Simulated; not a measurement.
# O5CuPtBa2, PBE: a self-consistent calculation at fixed positions

Program: an electronic-structure code (development build), plane waves with its own PAW datasets. The cell is a known structure type with other elements put in, at an estimated volume. It was generated, and needn't be a real material.

## Input

Lengths are in Å, energies in eV and positions fractional. Keys for the starting density, mixing and convergence are left out.

```yaml
crystal:
  lattice:
    - [3.787296, 0.0, 0.0]
    - [0.0, 3.787296, 0.0]
    - [0.0, 0.0, 9.384625]
  atoms:
    - { symbol: O, position: [0.5, 0.5, 0.0] }
    - { symbol: Cu, position: [0.0, 0.0, 0.5] }
    - { symbol: O, position: [0.5, 0.0, 0.5] }
    - { symbol: O, position: [0.0, 0.5, 0.5] }
    - { symbol: Pt, position: [0.0, 0.0, 0.0] }
    - { symbol: O, position: [0.0, 0.0, 0.3] }
    - { symbol: O, position: [0.0, 0.0, 0.7] }
    - { symbol: Ba, position: [0.5, 0.5, 0.308] }
    - { symbol: Ba, position: [0.5, 0.5, 0.692] }
kpoints:
  mp_grid: { grid: [5, 5, 2], shift: [0.0, 0.0, 0.0] }
magnetization:
  spin_polarized: false
scf:
  occupations: { method: gaussian, width: 0.172 }
  lower_state_search: "off"
hamiltonian:
  pseudopotentials: { kind: paw }
  xc: pbe
basis:
  ecutwfc: 420
```

## Result

- Free energy: -33880.2961 eV per cell, -3764.4773 eV per atom (its zero depends on the PAW datasets)
- Energy extrapolated to zero smearing: -33880.2477 eV per cell
- Valence electrons: 87
- k-points at the start of the run: 12
- Spin: not polarised

Electrons near each atom are the smooth valence density's integral over a sphere (radii in Å: O 0.95, Cu 1.40, Pt 1.40, Ba 1.40). The spheres may overlap, only waves up to 11 Å⁻¹ are summed, and the values aren't ionic charges.

| Atom | Electrons |
|---|---|
| O 1 | 5.31 |
| Cu 2 | 20.10 |
| O 3 | 5.69 |
| O 4 | 5.69 |
| Pt 5 | 16.36 |
| O 6 | 5.57 |
| O 7 | 5.57 |
| Ba 8 | 7.52 |
| Ba 9 | 7.52 |

Long-wave Fourier components of the smooth valence density, as its integral over the cell times exp(-iG·r), in electrons:

| h k l | d, Å | Re | Im |
|---|---|---|---|
| 0 0 1 | 9.385 | -17.1 | 0.00 |
| 0 0 2 | 4.692 | 29.0 | 0.00 |
| 0 1 0 | 3.787 | 23.6 | 0.00 |
| 1 0 0 | 3.787 | 23.6 | 0.00 |
| 0 1 1 | 3.512 | -7.62 | 0.00 |
| 0 1 -1 | 3.512 | -7.62 | 0.00 |
| 1 0 1 | 3.512 | -7.62 | 0.00 |
| 1 0 -1 | 3.512 | -7.62 | 0.00 |
| 0 0 3 | 3.128 | 6.15 | 0.00 |
| 0 1 2 | 2.947 | 18.3 | 0.00 |
| 0 1 -2 | 2.947 | 18.3 | 0.00 |
| 1 0 2 | 2.947 | 18.3 | 0.00 |
| 1 0 -2 | 2.947 | 18.3 | 0.00 |
| 1 1 0 | 2.678 | 32.7 | 0.00 |

This state isn't known to be the ground state.
